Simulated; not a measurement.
# SrBiO6, r2SCANh: a self-consistent calculation at fixed positions

Program: an electronic-structure code (development build), plane waves with its own PAW datasets. The cell is a crystal's, with a point defect. It was generated, and needn't be a real material.

## Input

Lengths are in Å, energies in eV and positions fractional. Keys for the starting density, mixing and convergence are left out.

```yaml
crystal:
  lattice:
    - [2.725681, 4.804456, 0.04846]
    - [-2.710476, 4.795677, 0.039434]
    - [0.0087, 0.048908, 5.231935]
  atoms:
    - { symbol: Sr, position: [0.043094, 0.978997, 0.035445] }
    - { symbol: Bi, position: [0.684047, 0.708276, 0.501309] }
    - { symbol: O, position: [0.63855, 0.334931, 0.261596] }
    - { symbol: O, position: [0.982967, 0.65429, 0.279084] }
    - { symbol: O, position: [0.404966, 0.022532, 0.280436] }
    - { symbol: O, position: [0.035627, 0.296919, 0.681927] }
    - { symbol: O, position: [0.387805, 0.596455, 0.783055] }
    - { symbol: O, position: [0.622202, 0.01674, 0.724099] }
kpoints:
  mp_grid: { grid: [2, 2, 2], shift: [0, 0, 0] }
magnetization:
  spin_polarized: false
scf:
  occupations: { method: fermi_dirac }
hamiltonian:
  pseudopotentials: { kind: paw }
  xc: r2scanh
total_charge: 2
basis:
  ecutwfc: 500
```

## Result

The hybrid ran on the mesh above. Its free energy and density were then corrected to a 4×4×4 mesh, by adding the change that an r2SCAN run showed between the two meshes.

- Free energy: -19359.9900 eV per cell, -2419.9988 eV per atom (its zero depends on the PAW datasets)
- Valence electrons: 59
- k-points at the start of the run: 8
- Spin: not polarised

Electrons near each atom are the smooth valence density's integral over a sphere (radii in Å: Sr 1.40, Bi 1.40, O 0.95). The spheres may overlap, only waves up to 11 Å⁻¹ are summed, and the values aren't ionic charges.

| Atom | Electrons |
|---|---|
| Sr 1 | 8.01 |
| Bi 2 | 13.07 |
| O 3 | 5.10 |
| O 4 | 5.47 |
| O 5 | 5.33 |
| O 6 | 5.16 |
| O 7 | 5.13 |
| O 8 | 5.34 |

Long-wave Fourier components of the smooth valence density, as its integral over the cell times exp(-iG·r), in electrons:

| h k l | d, Å | Re | Im |
|---|---|---|---|
| 0 0 1 | 5.231 | -8.67 | -2.05 |
| 1 1 0 | 4.799 | -5.54 | -5.08 |
| 1 0 0 | 4.737 | -2.86 | 8.70 |
| 0 1 0 | 4.724 | 2.95 | 7.84 |
| 1 1 1 | 3.570 | 17.7 | 6.66 |
| 1 0 1 | 3.532 | 8.53 | -12.1 |
| 0 1 1 | 3.517 | 7.69 | -6.89 |
| 1 1 -1 | 3.504 | 13.7 | 4.93 |
| 0 1 -1 | 3.495 | 5.13 | -4.64 |
| 1 0 -1 | 3.490 | 5.01 | -8.41 |
| 2 1 0 | 2.761 | 0.43 | -5.98 |
| 1 2 0 | 2.754 | -4.85 | -4.94 |
| 1 -1 0 | 2.718 | 2.07 | -0.30 |
| 0 0 2 | 2.616 | -10.5 | -0.96 |

This state isn't known to be the ground state.
